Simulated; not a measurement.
# F6CsAgMo2, a composed functional: a self-consistent calculation at fixed positions

Program: an electronic-structure code (development build), plane waves with its own PAW datasets. The cell is a known structure type with other elements put in, at an estimated volume. It was generated, and needn't be a real material.

## Input

Lengths are in Å, energies in eV and positions fractional. Keys for the starting density, mixing and convergence are left out.

```yaml
crystal:
  lattice:
    - [0.0, 4.235734, 4.235734]
    - [4.235734, 0.0, 4.235734]
    - [4.235734, 4.235734, 0.0]
  atoms:
    - { symbol: F, position: [0.77, 0.23, 0.23] }
    - { symbol: F, position: [0.23, 0.77, 0.23] }
    - { symbol: F, position: [0.23, 0.77, 0.77] }
    - { symbol: F, position: [0.77, 0.23, 0.77] }
    - { symbol: F, position: [0.23, 0.23, 0.77] }
    - { symbol: F, position: [0.77, 0.77, 0.23] }
    - { symbol: Cs, position: [0.5, 0.5, 0.5] }
    - { symbol: Ag, position: [0.0, 0.0, 0.0] }
    - { symbol: Mo, position: [0.25, 0.25, 0.25] }
    - { symbol: Mo, position: [0.75, 0.75, 0.75] }
kpoints:
  mp_grid: { grid: [2, 2, 2], shift: [0, 0, 0] }
magnetization:
  spin_polarized: false
scf:
  occupations: { method: fermi_dirac }
hamiltonian:
  pseudopotentials: { kind: paw }
  xc: { preset: r2scan0, exx: 0.373 }
basis:
  ecutwfc: 500
```

## Result

The hybrid ran on the mesh above. Its free energy and density were then corrected to a 4×4×4 mesh, by adding the change that an r2SCAN run showed between the two meshes.

- Free energy: -28053.3179 eV per cell, -2805.3318 eV per atom (its zero depends on the PAW datasets)
- Valence electrons: 98
- k-points at the start of the run: 3
- Spin: not polarised

Electrons near each atom are the smooth valence density's integral over a sphere (radii in Å: F 0.96, Cs 1.40, Ag 1.40, Mo 1.40). The spheres may overlap, only waves up to 11 Å⁻¹ are summed, and the values aren't ionic charges.

| Atom | Electrons |
|---|---|
| F 1 | 6.84 |
| F 2 | 6.84 |
| F 3 | 6.84 |
| F 4 | 6.84 |
| F 5 | 6.84 |
| F 6 | 6.84 |
| Cs 7 | 7.12 |
| Ag 8 | 19.34 |
| Mo 9 | 11.78 |
| Mo 10 | 11.78 |

Long-wave Fourier components of the smooth valence density, as its integral over the cell times exp(-iG·r), in electrons:

| h k l | d, Å | Re | Im |
|---|---|---|---|
| 0 0 1 | 4.891 | 15.1 | 0.00 |
| 0 1 0 | 4.891 | 15.1 | 0.00 |
| 1 0 0 | 4.891 | 15.1 | 0.00 |
| 1 1 1 | 4.891 | 15.1 | 0.00 |
| 0 1 1 | 4.236 | 13.8 | 0.00 |
| 1 0 1 | 4.236 | 13.8 | 0.00 |
| 1 1 0 | 4.236 | 13.8 | 0.00 |
| 0 1 -1 | 2.995 | 20.5 | 0.00 |
| 1 0 -1 | 2.995 | 20.5 | 0.00 |
| 1 1 2 | 2.995 | 20.5 | 0.00 |
| 1 2 1 | 2.995 | 20.5 | 0.00 |
| 1 -1 0 | 2.995 | 20.5 | 0.00 |
| 2 1 1 | 2.995 | 20.5 | 0.00 |
| 0 1 2 | 2.554 | 8.00 | 0.00 |

This state isn't known to be the ground state.
